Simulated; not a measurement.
# ClLuO4Bi2, BLYP: a self-consistent calculation at fixed positions

Program: an electronic-structure code (development build), plane waves with its own PAW datasets. The cell matches entry 1526508 of the Crystallography Open Database, at 1.036 times its volume per atom.

## Input

Lengths are in Å, energies in eV and positions fractional. Keys for the starting density, mixing and convergence are left out.

```yaml
crystal:
  lattice:
    - [3.868935, 0.0, 0.0]
    - [0.0, 3.868935, 0.0]
    - [0.0, 0.0, 8.96194]
  atoms:
    - { symbol: Cl, position: [0.0, 0.0, 0.5] }
    - { symbol: Lu, position: [0.0, 0.0, 0.0] }
    - { symbol: O, position: [0.5, 0.0, 0.848] }
    - { symbol: O, position: [0.0, 0.5, 0.848] }
    - { symbol: O, position: [0.5, 0.0, 0.152] }
    - { symbol: O, position: [0.0, 0.5, 0.152] }
    - { symbol: Bi, position: [0.5, 0.5, 0.7193] }
    - { symbol: Bi, position: [0.5, 0.5, 0.2807] }
kpoints:
  mp_grid: { grid: [5, 5, 2], shift: [0.5, 0.5, 0.5] }
magnetization:
  spin_polarized: false
scf:
  occupations: { method: gaussian, width: 0.0451 }
  lower_state_search: "off"
hamiltonian:
  pseudopotentials: { kind: paw }
  xc: blyp
basis:
  ecutwfc: 420
```

## Result

- Free energy: -42974.8340 eV per cell, -5371.8543 eV per atom (its zero depends on the PAW datasets)
- Energy extrapolated to zero smearing: -42974.8340 eV per cell
- Valence electrons: 86
- k-points at the start of the run: 6
- Spin: not polarised

Electrons near each atom are the smooth valence density's integral over a sphere (radii in Å: Cl 1.28, Lu 1.40, O 0.95, Bi 1.40). The spheres may overlap, only waves up to 11 Å⁻¹ are summed, and the values aren't ionic charges.

| Atom | Electrons |
|---|---|
| Cl 1 | 6.21 |
| Lu 2 | 22.89 |
| O 3 | 5.71 |
| O 4 | 5.71 |
| O 5 | 5.71 |
| O 6 | 5.71 |
| Bi 7 | 12.72 |
| Bi 8 | 12.72 |

Long-wave Fourier components of the smooth valence density, as its integral over the cell times exp(-iG·r), in electrons:

| h k l | d, Å | Re | Im |
|---|---|---|---|
| 0 0 1 | 8.962 | 25.4 | 0.00 |
| 0 0 2 | 4.481 | -1.27 | 0.00 |
| 0 1 0 | 3.869 | 4.74 | 0.00 |
| 1 0 0 | 3.869 | 4.74 | 0.00 |
| 0 1 1 | 3.552 | 18.0 | 0.00 |
| 0 1 -1 | 3.552 | 18.0 | 0.00 |
| 1 0 1 | 3.552 | 18.0 | 0.00 |
| 1 0 -1 | 3.552 | 18.0 | 0.00 |
| 0 0 3 | 2.987 | 4.78 | 0.00 |
| 0 1 2 | 2.928 | 34.5 | 0.00 |
| 0 1 -2 | 2.928 | 34.5 | 0.00 |
| 1 0 2 | 2.928 | 34.5 | 0.00 |
| 1 0 -2 | 2.928 | 34.5 | 0.00 |
| 1 1 0 | 2.736 | 16.4 | 0.00 |

This state isn't known to be the ground state.
